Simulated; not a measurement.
# KNi2In9, PBE: a self-consistent calculation at fixed positions

Program: an electronic-structure code (development build), plane waves with its own PAW datasets. The cell matches entry 4301695 of the Crystallography Open Database, at 1.013 times its volume per atom.

## Input

Lengths are in Å, energies in eV and positions fractional. Keys for the starting density, mixing and convergence are left out.

```yaml
crystal:
  lattice:
    - [4.415259, 7.64745, 0.0]
    - [-4.415259, 7.64745, 0.0]
    - [0.0, 0.0, 4.256809]
  atoms:
    - { symbol: K, position: [0.0, 0.0, 0.0] }
    - { symbol: Ni, position: [0.3333, 0.3334, 0.0] }
    - { symbol: Ni, position: [0.6666, 0.6667, 0.0] }
    - { symbol: In, position: [0.20837, 0.20837, 0.5] }
    - { symbol: In, position: [0.79163, 0.41674, 0.5] }
    - { symbol: In, position: [0.58326, 0.20837, 0.5] }
    - { symbol: In, position: [0.79163, 0.79163, 0.5] }
    - { symbol: In, position: [0.20837, 0.58326, 0.5] }
    - { symbol: In, position: [0.41674, 0.79163, 0.5] }
    - { symbol: In, position: [0.0, 0.5, 0.0] }
    - { symbol: In, position: [0.5, 0.5, 0.0] }
    - { symbol: In, position: [0.5, 0.0, 0.0] }
kpoints:
  mp_grid: { grid: [3, 3, 4], shift: [0.0, 0.0, 0.5] }
magnetization:
  spin_polarized: false
scf:
  occupations: { method: fermi_dirac }
  lower_state_search: "off"
hamiltonian:
  pseudopotentials: { kind: paw }
  xc: pbe
basis:
  ecutwfc: 420
```

## Result

- Free energy: -63599.3403 eV per cell, -5299.9450 eV per atom (its zero depends on the PAW datasets)
- Energy extrapolated to zero smearing: -63599.2593 eV per cell
- Valence electrons: 162
- k-points at the start of the run: 8
- Spin: not polarised

Electrons near each atom are the smooth valence density's integral over a sphere (radii in Å: K 1.40, Ni 1.38, In 1.40). The spheres may overlap, only waves up to 11 Å⁻¹ are summed, and the values aren't ionic charges.

| Atom | Electrons |
|---|---|
| K 1 | 7.83 |
| Ni 2 | 17.69 |
| Ni 3 | 17.69 |
| In 4 | 11.44 |
| In 5 | 11.44 |
| In 6 | 11.44 |
| In 7 | 11.44 |
| In 8 | 11.44 |
| In 9 | 11.44 |
| In 10 | 11.58 |
| In 11 | 11.57 |
| In 12 | 11.58 |

Long-wave Fourier components of the smooth valence density, as its integral over the cell times exp(-iG·r), in electrons:

| h k l | d, Å | Re | Im |
|---|---|---|---|
| 0 1 0 | 7.647 | -29.2 | 0.01 |
| 1 0 0 | 7.647 | -29.2 | -0.01 |
| 1 1 0 | 7.647 | -29.2 | 0.00 |
| 1 -1 0 | 4.415 | 20.0 | 0.02 |
| 1 2 0 | 4.415 | 20.0 | -0.01 |
| 2 1 0 | 4.415 | 20.0 | 0.01 |
| 0 0 1 | 4.257 | 8.55 | 0.00 |
| 0 2 0 | 3.824 | -4.26 | 0.01 |
| 2 0 0 | 3.824 | -4.26 | -0.01 |
| 2 2 0 | 3.824 | -4.27 | 0.00 |
| 0 1 1 | 3.719 | -11.8 | 0.00 |
| 0 1 -1 | 3.719 | -11.8 | 0.00 |
| 1 0 1 | 3.719 | -11.8 | 0.00 |
| 1 0 -1 | 3.719 | -11.8 | 0.00 |

This state isn't known to be the ground state.
